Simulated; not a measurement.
# F6ReCd2, a composed functional: a self-consistent calculation at fixed positions

Program: an electronic-structure code (development build), plane waves with its own PAW datasets. The cell is a known structure type with other elements put in, at an estimated volume. It was generated, and needn't be a real material.

## Input

Lengths are in Å, energies in eV and positions fractional. Keys for the starting density, mixing and convergence are left out.

```yaml
crystal:
  lattice:
    - [2.777808, 4.811302, 0.0]
    - [-2.777808, 4.811302, 0.0]
    - [0.0, 0.0, 4.357365]
  atoms:
    - { symbol: F, position: [0.1617, 0.6766, 0.7724] }
    - { symbol: F, position: [0.1617, 0.1617, 0.7724] }
    - { symbol: F, position: [0.6766, 0.1617, 0.7724] }
    - { symbol: F, position: [0.8383, 0.3234, 0.2276] }
    - { symbol: F, position: [0.3234, 0.8383, 0.2276] }
    - { symbol: F, position: [0.8383, 0.8383, 0.2276] }
    - { symbol: Re, position: [0.0, 0.0, 0.0] }
    - { symbol: Cd, position: [0.3333, 0.3334, 0.3007] }
    - { symbol: Cd, position: [0.6667, 0.6666, 0.6993] }
kpoints:
  mp_grid: { grid: [4, 4, 4], shift: [0.0, 0.0, 0.5] }
magnetization:
  spin_polarized: false
scf:
  occupations: { method: fermi_dirac }
  lower_state_search: "off"
hamiltonian:
  pseudopotentials: { kind: paw }
  xc: { exchange: { rpbe: 0.61, slater: 0.39 }, correlation: vwn5 }
basis:
  ecutwfc: 420
```

## Result

- Free energy: -32162.3138 eV per cell, -3573.5904 eV per atom (its zero depends on the PAW datasets)
- Energy extrapolated to zero smearing: -32162.1719 eV per cell
- Valence electrons: 97
- k-points at the start of the run: 20
- Spin: not polarised

Electrons near each atom are the smooth valence density's integral over a sphere (radii in Å: F 0.96, Re 1.40, Cd 1.40). The spheres may overlap, only waves up to 11 Å⁻¹ are summed, and the values aren't ionic charges.

| Atom | Electrons |
|---|---|
| F 1 | 6.79 |
| F 2 | 6.79 |
| F 3 | 6.79 |
| F 4 | 6.79 |
| F 5 | 6.79 |
| F 6 | 6.79 |
| Re 7 | 15.40 |
| Cd 8 | 18.56 |
| Cd 9 | 18.56 |

Long-wave Fourier components of the smooth valence density, as its integral over the cell times exp(-iG·r), in electrons:

| h k l | d, Å | Re | Im |
|---|---|---|---|
| 0 1 0 | 4.811 | 2.27 | 0.00 |
| 1 1 0 | 4.811 | 2.29 | 0.00 |
| 1 0 0 | 4.811 | 2.29 | 0.00 |
| 0 0 1 | 4.357 | 5.83 | 0.00 |
| 0 1 1 | 3.230 | -0.18 | 0.00 |
| 0 1 -1 | 3.230 | 28.2 | 0.00 |
| 1 1 1 | 3.230 | 28.2 | 0.00 |
| 1 1 -1 | 3.230 | -0.20 | 0.00 |
| 1 0 1 | 3.230 | -0.20 | 0.00 |
| 1 0 -1 | 3.230 | 28.2 | 0.00 |
| 1 2 0 | 2.778 | 22.7 | 0.00 |
| 1 -1 0 | 2.778 | 22.7 | 0.00 |
| 2 1 0 | 2.778 | 22.7 | 0.00 |
| 0 2 0 | 2.406 | -19.1 | 0.00 |

This state isn't known to be the ground state.
